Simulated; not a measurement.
# Sr2CaTeN6, PBE: a self-consistent calculation at fixed positions

Program: an electronic-structure code (development build), plane waves with its own PAW datasets. The cell is a known structure type with other elements put in, at an estimated volume. It was generated, and needn't be a real material.

## Input

Lengths are in Å, energies in eV and positions fractional. Keys for the starting density, mixing and convergence are left out.

```yaml
crystal:
  lattice:
    - [0.0, 4.181349, 4.181349]
    - [4.181349, 0.0, 4.181349]
    - [4.181349, 4.181349, 0.0]
  atoms:
    - { symbol: Sr, position: [0.25, 0.25, 0.25] }
    - { symbol: Sr, position: [0.75, 0.75, 0.75] }
    - { symbol: Ca, position: [0.0, 0.0, 0.0] }
    - { symbol: Te, position: [0.5, 0.5, 0.5] }
    - { symbol: "N", position: [0.731, 0.269, 0.269] }
    - { symbol: "N", position: [0.269, 0.731, 0.269] }
    - { symbol: "N", position: [0.269, 0.731, 0.731] }
    - { symbol: "N", position: [0.731, 0.269, 0.731] }
    - { symbol: "N", position: [0.269, 0.269, 0.731] }
    - { symbol: "N", position: [0.731, 0.731, 0.269] }
kpoints:
  mp_grid: { grid: [4, 4, 4], shift: [0.0, 0.0, 0.0] }
magnetization:
  spin_polarized: false
scf:
  occupations: { method: fermi_dirac }
  lower_state_search: "off"
hamiltonian:
  pseudopotentials: { kind: paw }
  xc: pbe
basis:
  ecutwfc: 420
```

## Result

- Free energy: -18183.4076 eV per cell, -1818.3408 eV per atom (its zero depends on the PAW datasets)
- Energy extrapolated to zero smearing: -18183.2698 eV per cell
- Valence electrons: 76
- k-points at the start of the run: 8
- Spin: not polarised

Electrons near each atom are the smooth valence density's integral over a sphere (radii in Å: Sr 1.40, Ca 1.40, Te 1.40, N 1.02). The spheres may overlap, only waves up to 11 Å⁻¹ are summed, and the values aren't ionic charges.

| Atom | Electrons |
|---|---|
| Sr 1 | 8.00 |
| Sr 2 | 8.00 |
| Ca 3 | 9.05 |
| Te 4 | 15.72 |
| N 5 | 4.76 |
| N 6 | 4.76 |
| N 7 | 4.76 |
| N 8 | 4.76 |
| N 9 | 4.76 |
| N 10 | 4.76 |

Long-wave Fourier components of the smooth valence density, as its integral over the cell times exp(-iG·r), in electrons:

| h k l | d, Å | Re | Im |
|---|---|---|---|
| 0 0 1 | 4.828 | -7.80 | 0.00 |
| 0 1 0 | 4.828 | -7.80 | 0.00 |
| 1 0 0 | 4.828 | -7.80 | 0.00 |
| 1 1 1 | 4.828 | -7.80 | 0.00 |
| 0 1 1 | 4.181 | 14.7 | 0.00 |
| 1 0 1 | 4.181 | 14.7 | 0.00 |
| 1 1 0 | 4.181 | 14.7 | 0.00 |
| 0 1 -1 | 2.957 | 17.5 | 0.00 |
| 1 0 -1 | 2.957 | 17.5 | 0.00 |
| 1 1 2 | 2.957 | 17.5 | 0.00 |
| 1 2 1 | 2.957 | 17.5 | 0.00 |
| 1 -1 0 | 2.957 | 17.5 | 0.00 |
| 2 1 1 | 2.957 | 17.5 | 0.00 |
| 0 1 2 | 2.521 | -2.39 | 0.00 |

This state isn't known to be the ground state.
